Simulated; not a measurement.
# Ce3TeCl3, a composed functional: a self-consistent calculation at fixed positions

Program: an electronic-structure code (development build), plane waves with its own PAW datasets. The cell is a known structure type with other elements put in, at an estimated volume. It was generated, and needn't be a real material.

## Input

Lengths are in Å, energies in eV and positions fractional. Keys for the starting density, mixing and convergence are left out.

```yaml
crystal:
  lattice:
    - [5.968132, 0.0, 0.0]
    - [0.0, 5.968132, 0.0]
    - [0.0, 0.0, 5.968132]
  atoms:
    - { symbol: Ce, position: [0.5, 0.5, 0.0] }
    - { symbol: Ce, position: [0.0, 0.5, 0.5] }
    - { symbol: Ce, position: [0.5, 0.0, 0.5] }
    - { symbol: Te, position: [0.5, 0.5, 0.5] }
    - { symbol: Cl, position: [0.5, 0.0, 0.0] }
    - { symbol: Cl, position: [0.0, 0.5, 0.0] }
    - { symbol: Cl, position: [0.0, 0.0, 0.5] }
kpoints:
  mp_grid: { grid: [3, 3, 3], shift: [0.0, 0.0, 0.0] }
magnetization:
  spin_polarized: false
scf:
  occupations: { method: fermi_dirac }
  lower_state_search: standard
hamiltonian:
  pseudopotentials: { kind: paw }
  xc: { exchange: r2scan, correlation: pbesol }
basis:
  ecutwfc: 500
```

## Result

- Free energy: -30076.4674 eV per cell, -4296.6382 eV per atom (its zero depends on the PAW datasets)
- Energy extrapolated to zero smearing: -30076.1760 eV per cell
- Valence electrons: 73
- k-points at the start of the run: 4
- Spin: not polarised

Electrons near each atom are the smooth valence density's integral over a sphere (radii in Å: Ce 1.40, Te 1.40, Cl 1.28). The spheres may overlap, only waves up to 11 Å⁻¹ are summed, and the values aren't ionic charges.

| Atom | Electrons |
|---|---|
| Ce 1 | 9.35 |
| Ce 2 | 9.35 |
| Ce 3 | 9.35 |
| Te 4 | 14.46 |
| Cl 5 | 6.28 |
| Cl 6 | 6.28 |
| Cl 7 | 6.28 |

Long-wave Fourier components of the smooth valence density, as its integral over the cell times exp(-iG·r), in electrons:

| h k l | d, Å | Re | Im |
|---|---|---|---|
| 0 0 1 | 5.968 | -17.1 | 0.00 |
| 0 1 0 | 5.968 | -17.1 | 0.00 |
| 1 0 0 | 5.968 | -17.1 | 0.00 |
| 0 1 1 | 4.220 | 0.14 | 0.00 |
| 0 1 -1 | 4.220 | 0.14 | 0.00 |
| 1 0 1 | 4.220 | 0.14 | 0.00 |
| 1 0 -1 | 4.220 | 0.14 | 0.00 |
| 1 1 0 | 4.220 | 0.14 | 0.00 |
| 1 -1 0 | 4.220 | 0.14 | 0.00 |
| 1 1 1 | 3.446 | -6.15 | 0.00 |
| 1 1 -1 | 3.446 | -6.15 | 0.00 |
| 1 -1 1 | 3.446 | -6.15 | 0.00 |
| 1 -1 -1 | 3.446 | -6.15 | 0.00 |
| 0 0 2 | 2.984 | 33.4 | 0.00 |

This state isn't known to be the ground state.
